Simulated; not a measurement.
# Li2Ni2Sn8, r2SCAN: a self-consistent calculation at fixed positions

Program: an electronic-structure code (development build), plane waves with its own PAW datasets. The cell is a known structure type with other elements put in, then strained and with its atoms displaced. It was generated, and needn't be a real material.

## Input

Lengths are in Å, energies in eV and positions fractional. Keys for the starting density, mixing and convergence are left out.

```yaml
crystal:
  lattice:
    - [-0.054519, 6.500519, 0.040009]
    - [6.632741, -0.054519, -0.019814]
    - [3.306202, 3.18849, -5.731766]
  atoms:
    - { symbol: Li, position: [0.966522, 0.963739, 0.022216] }
    - { symbol: Li, position: [0.488042, 0.514227, 0.976765] }
    - { symbol: Ni, position: [0.215722, 0.236661, 0.523423] }
    - { symbol: Ni, position: [0.717151, 0.749267, 0.520366] }
    - { symbol: Sn, position: [0.673977, 0.521288, 0.296722] }
    - { symbol: Sn, position: [0.51237, 0.038864, 0.259267] }
    - { symbol: Sn, position: [0.057657, 0.205885, 0.239308] }
    - { symbol: Sn, position: [0.225664, 0.720568, 0.22476] }
    - { symbol: Sn, position: [0.792033, 0.276517, 0.769849] }
    - { symbol: Sn, position: [0.971577, 0.826815, 0.717978] }
    - { symbol: Sn, position: [0.496427, 0.003132, 0.721151] }
    - { symbol: Sn, position: [0.327207, 0.484889, 0.709041] }
kpoints:
  mp_grid: { grid: [3, 3, 3], shift: [0.0, 0.0, 0.5] }
magnetization:
  spin_polarized: false
scf:
  occupations: { method: gaussian, width: 0.1372 }
  lower_state_search: "off"
hamiltonian:
  pseudopotentials: { kind: paw }
  xc: r2scan
basis:
  ecutwfc: 500
```

## Result

- Free energy: -60409.6292 eV per cell, -5034.1358 eV per atom (its zero depends on the PAW datasets)
- Energy extrapolated to zero smearing: -60409.6008 eV per cell
- Valence electrons: 154
- k-points at the start of the run: 14
- Spin: not polarised

Electrons near each atom are the smooth valence density's integral over a sphere (radii in Å: Li 1.40, Ni 1.38, Sn 1.40). The spheres may overlap, only waves up to 11 Å⁻¹ are summed, and the values aren't ionic charges.

| Atom | Electrons |
|---|---|
| Li 1 | 2.86 |
| Li 2 | 2.92 |
| Ni 3 | 17.61 |
| Ni 4 | 17.59 |
| Sn 5 | 12.26 |
| Sn 6 | 12.26 |
| Sn 7 | 12.22 |
| Sn 8 | 12.23 |
| Sn 9 | 12.29 |
| Sn 10 | 12.27 |
| Sn 11 | 12.27 |
| Sn 12 | 12.33 |

Long-wave Fourier components of the smooth valence density, as its integral over the cell times exp(-iG·r), in electrons:

| h k l | d, Å | Re | Im |
|---|---|---|---|
| 0 1 1 | 5.758 | 2.50 | 0.09 |
| 0 0 1 | 5.742 | -35.3 | 4.39 |
| 0 1 0 | 5.729 | 5.60 | -2.67 |
| 1 0 0 | 5.686 | -6.79 | -1.28 |
| 1 0 1 | 5.627 | -2.61 | -0.21 |
| 1 -1 0 | 4.681 | 18.1 | 5.12 |
| 1 1 1 | 4.604 | 9.84 | 6.01 |
| 1 -1 -1 | 3.651 | -26.3 | -5.99 |
| 1 -1 1 | 3.605 | -31.5 | 1.86 |
| 1 1 0 | 3.600 | -16.8 | -5.06 |
| 1 1 2 | 3.584 | -19.1 | 0.88 |
| 0 1 2 | 3.324 | 1.50 | -1.65 |
| 0 2 1 | 3.316 | -1.62 | 1.35 |
| 1 0 -1 | 3.316 | 8.95 | -1.69 |

This state isn't known to be the ground state.
